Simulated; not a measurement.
# Ti6AlAs, a composed functional: a self-consistent calculation at fixed positions

Program: an electronic-structure code (development build), plane waves with its own PAW datasets. The cell is a crystal's, with a point defect. It was generated, and needn't be a real material.

## Input

Lengths are in Å, energies in eV and positions fractional. Keys for the starting density, mixing and convergence are left out.

```yaml
crystal:
  lattice:
    - [2.843815, 4.948135, 0.021633]
    - [-2.85388, 4.953946, 0.026782]
    - [-0.004166, 0.022618, 4.634857]
  atoms:
    - { symbol: Ti, position: [0.866466, 0.275555, 0.266816] }
    - { symbol: Ti, position: [0.672023, 0.163543, 0.769019] }
    - { symbol: Ti, position: [0.812295, 0.822456, 0.214475] }
    - { symbol: Ti, position: [0.184011, 0.640269, 0.765014] }
    - { symbol: Ti, position: [0.328205, 0.828726, 0.222651] }
    - { symbol: Ti, position: [0.145141, 0.165547, 0.728573] }
    - { symbol: Al, position: [0.330267, 0.359284, 0.266793] }
    - { symbol: As, position: [0.671063, 0.685641, 0.69078] }
kpoints:
  mp_grid: { grid: [2, 2, 3], shift: [0, 0, 0] }
magnetization:
  spin_polarized: false
scf:
  occupations: { method: fermi_dirac }
hamiltonian:
  pseudopotentials: { kind: paw }
  xc: { preset: r2scan0, exx: 0.078 }
basis:
  ecutwfc: 500
```

## Result

The hybrid ran on the mesh above. Its free energy and density were then corrected to a 4×4×4 mesh, by adding the change that an r2SCAN run showed between the two meshes.

- Free energy: -20430.0791 eV per cell, -2553.7599 eV per atom (its zero depends on the PAW datasets)
- Valence electrons: 90
- k-points at the start of the run: 8
- Spin: not polarised

Electrons near each atom are the smooth valence density's integral over a sphere (radii in Å: Ti 1.40, Al 1.40, As 1.40). The spheres may overlap, only waves up to 11 Å⁻¹ are summed, and the values aren't ionic charges.

| Atom | Electrons |
|---|---|
| Ti 1 | 11.06 |
| Ti 2 | 11.00 |
| Ti 3 | 11.01 |
| Ti 4 | 10.99 |
| Ti 5 | 11.01 |
| Ti 6 | 11.01 |
| Al 7 | 2.38 |
| As 8 | 14.28 |

Long-wave Fourier components of the smooth valence density, as its integral over the cell times exp(-iG·r), in electrons:

| h k l | d, Å | Re | Im |
|---|---|---|---|
| 1 1 0 | 4.951 | 2.36 | -8.68 |
| 0 1 0 | 4.943 | 5.13 | 8.73 |
| 1 0 0 | 4.934 | 4.15 | 9.23 |
| 0 0 1 | 4.635 | -1.21 | 10.2 |
| 1 1 1 | 3.400 | -2.03 | 0.94 |
| 0 1 1 | 3.392 | 6.31 | -5.54 |
| 1 0 1 | 3.384 | 3.68 | -7.26 |
| 1 0 -1 | 3.373 | -2.52 | 2.07 |
| 0 1 -1 | 3.370 | -1.03 | 7.09 |
| 1 1 -1 | 3.367 | 7.56 | 11.8 |
| 1 2 0 | 2.858 | -2.59 | -9.97 |
| 2 1 0 | 2.853 | -3.06 | -7.01 |
| 1 -1 0 | 2.849 | -2.26 | 8.36 |
| 2 2 0 | 2.475 | -17.5 | 5.30 |

This state isn't known to be the ground state.
